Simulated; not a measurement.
# I2C2N5, r2SCAN: a self-consistent calculation at fixed positions

Program: an electronic-structure code (development build), plane waves with its own PAW datasets. The cell is a crystal's, with a point defect. It was generated, and needn't be a real material.

## Input

Lengths are in Å, energies in eV and positions fractional. Keys for the starting density, mixing and convergence are left out.

```yaml
crystal:
  lattice:
    - [2.668966, 4.609608, 0.009641]
    - [-2.715019, 4.636197, 0.01872]
    - [0.005327, -3.063853, 6.002081]
  atoms:
    - { symbol: I, position: [0.999269, 0.007354, 0.986587] }
    - { symbol: I, position: [0.524514, 0.498079, 0.510375] }
    - { symbol: C, position: [0.245049, 0.240607, 0.746033] }
    - { symbol: C, position: [0.750239, 0.764291, 0.247182] }
    - { symbol: "N", position: [0.509748, 0.997182, 0.747619] }
    - { symbol: "N", position: [0.254633, 0.518177, 0.747561] }
    - { symbol: "N", position: [0.503681, 0.002102, 0.247646] }
    - { symbol: "N", position: [0.739691, 0.48532, 0.232092] }
    - { symbol: "N", position: [0.006481, 0.742168, 0.246352] }
kpoints:
  mp_grid: { grid: [4, 4, 3], shift: [0.0, 0.5, 0.5] }
magnetization:
  spin_polarized: false
scf:
  occupations: { method: fermi_dirac, width: 0.1023 }
  lower_state_search: "off"
hamiltonian:
  pseudopotentials: { kind: paw }
  xc: r2scan
basis:
  ecutwfc: 500
```

## Result

- Free energy: -17467.8948 eV per cell, -1940.8772 eV per atom (its zero depends on the PAW datasets)
- Energy extrapolated to zero smearing: -17467.8207 eV per cell
- Valence electrons: 67
- k-points at the start of the run: 24
- Spin: not polarised

Electrons near each atom are the smooth valence density's integral over a sphere (radii in Å: I 1.40, C 1.06, N 1.02). The spheres may overlap, only waves up to 11 Å⁻¹ are summed, and the values aren't ionic charges.

| Atom | Electrons |
|---|---|
| I 1 | 14.72 |
| I 2 | 14.72 |
| C 3 | 4.09 |
| C 4 | 5.18 |
| N 5 | 4.87 |
| N 6 | 4.66 |
| N 7 | 4.99 |
| N 8 | 4.70 |
| N 9 | 4.94 |

Long-wave Fourier components of the smooth valence density, as its integral over the cell times exp(-iG·r), in electrons:

| h k l | d, Å | Re | Im |
|---|---|---|---|
| 0 0 1 | 6.011 | 0.50 | -2.39 |
| 0 1 0 | 4.530 | 0.26 | 3.44 |
| 1 0 0 | 4.487 | -4.25 | 2.11 |
| 1 1 -1 | 4.471 | 3.50 | -0.97 |
| 0 1 -1 | 4.139 | 15.5 | -0.57 |
| 1 1 0 | 4.124 | 12.1 | 2.06 |
| 1 0 -1 | 4.120 | 11.4 | 2.26 |
| 0 1 1 | 3.254 | 28.1 | 0.05 |
| 1 0 1 | 3.231 | 31.9 | -4.05 |
| 1 1 -2 | 3.218 | 31.7 | -6.41 |
| 0 0 2 | 3.006 | -1.00 | -1.01 |
| 1 1 1 | 2.852 | -2.32 | 2.11 |
| 0 1 -2 | 2.847 | -0.51 | -7.32 |
| 1 0 -2 | 2.846 | 2.61 | -1.48 |

This state isn't known to be the ground state.
